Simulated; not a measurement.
# BaF4, a composed functional: a self-consistent calculation at fixed positions

Program: an electronic-structure code (development build), plane waves with its own PAW datasets. The system is an isolated atom, molecule or cluster in a periodic box.

## Input

Lengths are in Å, energies in eV and positions fractional. Keys for the starting density, mixing and convergence are left out.

```yaml
crystal:
  lattice:
    - [14.417381, 0.0, 0.0]
    - [0.0, 14.517883, 0.0]
    - [0.0, 0.0, 14.492095]
  atoms:
    - { symbol: Ba, position: [0.501006498, 0.513157915, 0.484476668] }
    - { symbol: F, position: [0.61200528, 0.594931944, 0.385994418] }
    - { symbol: F, position: [0.594628191, 0.438843862, 0.614005582] }
    - { symbol: F, position: [0.412340575, 0.385308776, 0.394309473] }
    - { symbol: F, position: [0.38799472, 0.614691224, 0.548013198] }
kpoints:
  mp_grid: { grid: [1, 1, 1], shift: [0.0, 0.0, 0.0] }
magnetization:
  spin_polarized: false
scf:
  occupations: { method: fermi_dirac }
  lower_state_search: "off"
hamiltonian:
  pseudopotentials: { kind: paw }
  xc:
    exchange: { pbe: { weight: 1.0, kappa: 1.129, mu: 0.1333 } }
    correlation: { pbe: { weight: 1.0, beta: 0.0757 } }
basis:
  ecutwfc: 420
```

## Result

- Free energy: -9057.6742 eV per cell, -1811.5348 eV per atom (its zero depends on the PAW datasets)
- Energy extrapolated to zero smearing: -9057.3959 eV per cell
- Valence electrons: 38
- k-points at the start of the run: 1
- Spin: not polarised

Electrons near each atom are the smooth valence density's integral over a sphere (radii in Å: Ba 1.40, F 0.96). The spheres may overlap, only waves up to 11 Å⁻¹ are summed, and the values aren't ionic charges.

| Atom | Electrons |
|---|---|
| Ba 1 | 7.36 |
| F 2 | 6.49 |
| F 3 | 6.46 |
| F 4 | 6.45 |
| F 5 | 6.51 |

Long-wave Fourier components of the smooth valence density, as its integral over the cell times exp(-iG·r), in electrons:

| h k l | d, Å | Re | Im |
|---|---|---|---|
| 0 1 0 | 14.518 | -31.9 | 2.06 |
| 0 0 1 | 14.492 | -31.8 | -3.12 |
| 1 0 0 | 14.417 | -31.5 | 0.32 |
| 0 1 1 | 10.257 | 26.9 | -0.45 |
| 0 1 -1 | 10.257 | 26.6 | -4.49 |
| 1 1 0 | 10.230 | 26.1 | -2.39 |
| 1 -1 0 | 10.230 | 27.1 | -0.20 |
| 1 0 1 | 10.221 | 26.0 | 3.40 |
| 1 0 -1 | 10.221 | 27.0 | -1.80 |
| 1 1 1 | 8.357 | -22.0 | 5.07 |
| 1 1 -1 | 8.357 | -23.2 | -1.60 |
| 1 -1 1 | 8.357 | -21.7 | -8.06 |
| 1 -1 -1 | 8.357 | -22.9 | 5.38 |
| 0 2 0 | 7.259 | 16.7 | -2.88 |

This state isn't known to be the ground state.
